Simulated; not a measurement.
# Nd2SO6, a composed functional: a self-consistent calculation at fixed positions

Program: an electronic-structure code (development build), plane waves with its own PAW datasets. The cell is disordered. It was generated, and needn't be a real material.

## Input

Lengths are in Å, energies in eV and positions fractional. Keys for the starting density, mixing and convergence are left out.

```yaml
crystal:
  lattice:
    - [5.319552, -1.593798, -1.338957]
    - [-0.784429, 4.935159, -0.362193]
    - [-0.376193, -1.272473, 5.11271]
  atoms:
    - { symbol: Nd, position: [0.27324, 0.434463, 0.501623] }
    - { symbol: Nd, position: [0.809557, 0.194713, 0.864177] }
    - { symbol: S, position: [0.348212, 0.242672, 0.94561] }
    - { symbol: O, position: [0.097067, 0.78868, 0.744543] }
    - { symbol: O, position: [0.294367, 0.857448, 0.137693] }
    - { symbol: O, position: [0.964289, 0.903737, 0.498614] }
    - { symbol: O, position: [0.738624, 0.170059, 0.356224] }
    - { symbol: O, position: [0.759348, 0.543712, 0.624005] }
    - { symbol: O, position: [0.634144, 0.649101, 0.259615] }
kpoints:
  mp_grid: { grid: [4, 4, 4], shift: [0.5, 0.5, 0.5] }
magnetization:
  spin_polarized: false
scf:
  occupations: { method: gaussian, width: 0.0415 }
  lower_state_search: "off"
hamiltonian:
  pseudopotentials: { kind: paw }
  xc:
    exchange: { pbe: { weight: 1.0, kappa: 0.997, mu: 0.2494 } }
    correlation: pbesol
basis:
  ecutwfc: 420
```

## Result

- Free energy: -19084.6257 eV per cell, -2120.5140 eV per atom (its zero depends on the PAW datasets)
- Energy extrapolated to zero smearing: -19084.6104 eV per cell
- Valence electrons: 70
- k-points at the start of the run: 32
- Spin: not polarised

Electrons near each atom are the smooth valence density's integral over a sphere (radii in Å: Nd 1.40, S 1.32, O 0.95). The spheres may overlap, only waves up to 11 Å⁻¹ are summed, and the values aren't ionic charges.

| Atom | Electrons |
|---|---|
| Nd 1 | 11.52 |
| Nd 2 | 11.49 |
| S 3 | 5.61 |
| O 4 | 5.54 |
| O 5 | 5.37 |
| O 6 | 5.51 |
| O 7 | 5.41 |
| O 8 | 5.52 |
| O 9 | 5.49 |

Long-wave Fourier components of the smooth valence density, as its integral over the cell times exp(-iG·r), in electrons:

| h k l | d, Å | Re | Im |
|---|---|---|---|
| 1 0 0 | 4.800 | 4.05 | 3.51 |
| 0 0 1 | 4.634 | -8.70 | 4.06 |
| 1 -1 0 | 4.427 | 0.77 | 0.61 |
| 1 0 -1 | 4.287 | -2.55 | -10.6 |
| 0 1 0 | 4.128 | -1.86 | -3.19 |
| 0 1 -1 | 4.089 | 4.74 | -2.80 |
| 1 -1 1 | 3.377 | -5.99 | -4.43 |
| 1 -1 -1 | 3.050 | -14.8 | 0.09 |
| 1 1 -1 | 2.902 | 6.51 | -10.9 |
| 1 0 1 | 2.823 | -4.59 | 7.23 |
| 2 -1 0 | 2.772 | -3.07 | -6.30 |
| 2 0 -1 | 2.590 | 4.21 | 1.35 |
| 0 1 1 | 2.576 | 9.05 | -3.66 |
| 2 -1 -1 | 2.573 | -20.6 | 6.45 |

This state isn't known to be the ground state.
